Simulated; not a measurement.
# Ge2O8Cd2Li4, r2SCAN: a self-consistent calculation at fixed positions

Program: an electronic-structure code (development build), plane waves with its own PAW datasets. The cell is strained, with displaced atoms. It was generated, and needn't be a real material.

## Input

Lengths are in Å, energies in eV and positions fractional. Keys for the starting density, mixing and convergence are left out.

```yaml
crystal:
  lattice:
    - [6.5666, -0.045586, 0.086485]
    - [-0.037553, 5.283871, -0.009798]
    - [0.066818, -0.009189, 4.985491]
  atoms:
    - { symbol: Ge, position: [0.506437, 0.211802, 0.003386] }
    - { symbol: Ge, position: [0.017527, 0.803359, 0.528575] }
    - { symbol: O, position: [0.49603, 0.22295, 0.361726] }
    - { symbol: O, position: [0.01014, 0.79813, 0.8781] }
    - { symbol: O, position: [0.319677, 0.334612, 0.897589] }
    - { symbol: O, position: [0.222248, 0.677955, 0.392924] }
    - { symbol: O, position: [0.705177, 0.303672, 0.892001] }
    - { symbol: O, position: [0.792023, 0.669147, 0.36358] }
    - { symbol: Cd, position: [0.029677, 0.165613, 0.015273] }
    - { symbol: Cd, position: [0.521426, 0.835908, 0.510424] }
    - { symbol: Li, position: [0.259271, 0.366495, 0.519102] }
    - { symbol: Li, position: [0.217172, 0.671024, 0.03315] }
    - { symbol: Li, position: [0.714649, 0.325251, 0.485063] }
    - { symbol: Li, position: [0.77541, 0.681443, 0.052379] }
    - { symbol: O, position: [0.983365, 0.175096, 0.438475] }
    - { symbol: O, position: [0.507509, 0.837926, 0.902932] }
kpoints:
  mp_grid: { grid: [3, 4, 4], shift: [0.0, 0.5, 0.0] }
magnetization:
  spin_polarized: false
scf:
  occupations: { method: cold, width: 0.1419 }
  lower_state_search: "off"
hamiltonian:
  pseudopotentials: { kind: paw }
  xc: r2scan
basis:
  ecutwfc: 500
```

## Result

- Free energy: -30515.4369 eV per cell, -1907.2148 eV per atom (its zero depends on the PAW datasets)
- Energy extrapolated to zero smearing: -30515.4369 eV per cell
- Valence electrons: 128
- k-points at the start of the run: 24
- Spin: not polarised

Electrons near each atom are the smooth valence density's integral over a sphere (radii in Å: Ge 1.40, O 0.95, Cd 1.40, Li 1.40). The spheres may overlap, only waves up to 11 Å⁻¹ are summed, and the values aren't ionic charges.

| Atom | Electrons |
|---|---|
| Ge 1 | 16.79 |
| Ge 2 | 14.77 |
| O 3 | 5.84 |
| O 4 | 5.87 |
| O 5 | 6.07 |
| O 6 | 5.93 |
| O 7 | 6.07 |
| O 8 | 5.81 |
| Cd 9 | 18.90 |
| Cd 10 | 19.09 |
| Li 11 | 4.07 |
| Li 12 | 4.36 |
| Li 13 | 4.45 |
| Li 14 | 4.84 |
| O 15 | 5.65 |
| O 16 | 5.72 |

Long-wave Fourier components of the smooth valence density, as the integral over the cell of the density times exp(-iG·r), in electrons:

| h k l | d, Å | Re | Im |
|---|---|---|---|
| 1 0 0 | 6.564 | -1.71 | -1.18 |
| 0 1 0 | 5.284 | 17.6 | -0.67 |
| 0 0 1 | 4.984 | 0.61 | -0.02 |
| 1 -1 0 | 4.144 | 2.77 | -0.92 |
| 1 1 0 | 4.088 | 0.32 | 2.36 |
| 1 0 1 | 4.021 | 5.23 | -4.75 |
| 1 0 -1 | 3.920 | 3.18 | -1.24 |
| 0 1 -1 | 3.632 | 2.64 | -40.1 |
| 0 1 1 | 3.619 | -2.52 | -35.2 |
| 2 0 0 | 3.282 | 42.1 | -10.6 |
| 1 -1 1 | 3.217 | 9.22 | -5.01 |
| 1 1 1 | 3.183 | 3.19 | 2.31 |
| 1 -1 -1 | 3.157 | 9.50 | -3.81 |
| 1 1 -1 | 3.140 | 7.28 | -0.94 |

This state isn't known to be the ground state.
